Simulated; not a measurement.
# Au4Pb2P3, r2SCAN: a self-consistent calculation at fixed positions

Program: an electronic-structure code (development build), plane waves with its own PAW datasets. The cell is a crystal's, with a point defect. It was generated, and needn't be a real material.

## Input

Lengths are in Å, energies in eV and positions fractional. Keys for the starting density, mixing and convergence are left out.

```yaml
crystal:
  lattice:
    - [3.21025, 0.045151, -0.028042]
    - [1.525803, -6.013952, -0.104046]
    - [0.097202, -0.177626, -11.548641]
  atoms:
    - { symbol: Au, position: [0.229607, 0.548948, 0.749161] }
    - { symbol: Au, position: [0.772536, 0.443894, 0.247099] }
    - { symbol: Au, position: [0.010089, 0.000906, 0.00091] }
    - { symbol: Au, position: [0.00249, 0.998655, 0.500982] }
    - { symbol: Pb, position: [0.483726, 0.044714, 0.748189] }
    - { symbol: Pb, position: [0.530313, 0.949934, 0.249983] }
    - { symbol: P, position: [0.792643, 0.405348, 0.457196] }
    - { symbol: P, position: [0.800238, 0.402858, 0.044772] }
    - { symbol: P, position: [0.188172, 0.598715, 0.546992] }
kpoints:
  mp_grid: { grid: [6, 3, 2], shift: [0.0, 0.5, 0.5] }
magnetization:
  spin_polarized: false
scf:
  occupations: { method: gaussian, width: 0.0273 }
  lower_state_search: "off"
hamiltonian:
  pseudopotentials: { kind: paw }
  xc: r2scan
total_charge: 2
basis:
  ecutwfc: 500
```

## Result

- Free energy: -78791.5550 eV per cell, -8754.6172 eV per atom (its zero depends on the PAW datasets)
- Energy extrapolated to zero smearing: -78791.5537 eV per cell
- Valence electrons: 117
- k-points at the start of the run: 18
- Spin: not polarised

Electrons near each atom are the smooth valence density's integral over a sphere (radii in Å: Au 1.40, Pb 1.40, P 1.39). The spheres may overlap, only waves up to 11 Å⁻¹ are summed, and the values aren't ionic charges.

| Atom | Electrons |
|---|---|
| Au 1 | 17.66 |
| Au 2 | 17.82 |
| Au 3 | 17.60 |
| Au 4 | 17.74 |
| Pb 5 | 11.77 |
| Pb 6 | 11.76 |
| P 7 | 4.64 |
| P 8 | 4.04 |
| P 9 | 4.69 |

Long-wave Fourier components of the smooth valence density, as its integral over the cell times exp(-iG·r), in electrons:

| h k l | d, Å | Re | Im |
|---|---|---|---|
| 0 0 1 | 11.543 | -4.34 | -1.16 |
| 0 1 0 | 6.033 | 14.5 | -2.44 |
| 0 0 2 | 5.772 | -13.3 | -3.62 |
| 0 1 1 | 5.415 | -3.13 | -1.68 |
| 0 1 -1 | 5.280 | 8.08 | -2.99 |
| 0 1 2 | 4.236 | 33.2 | 0.40 |
| 0 1 -2 | 4.108 | 31.6 | -2.44 |
| 0 0 3 | 3.848 | -1.86 | -1.82 |
| 0 1 3 | 3.290 | 2.69 | 0.54 |
| 0 1 -3 | 3.200 | 0.68 | -1.89 |
| 1 0 0 | 3.123 | 13.9 | 1.55 |
| 1 1 0 | 3.080 | 15.0 | -2.11 |
| 1 0 1 | 3.022 | 26.3 | 0.89 |
| 0 2 0 | 3.016 | 56.3 | 2.80 |

This state isn't known to be the ground state.
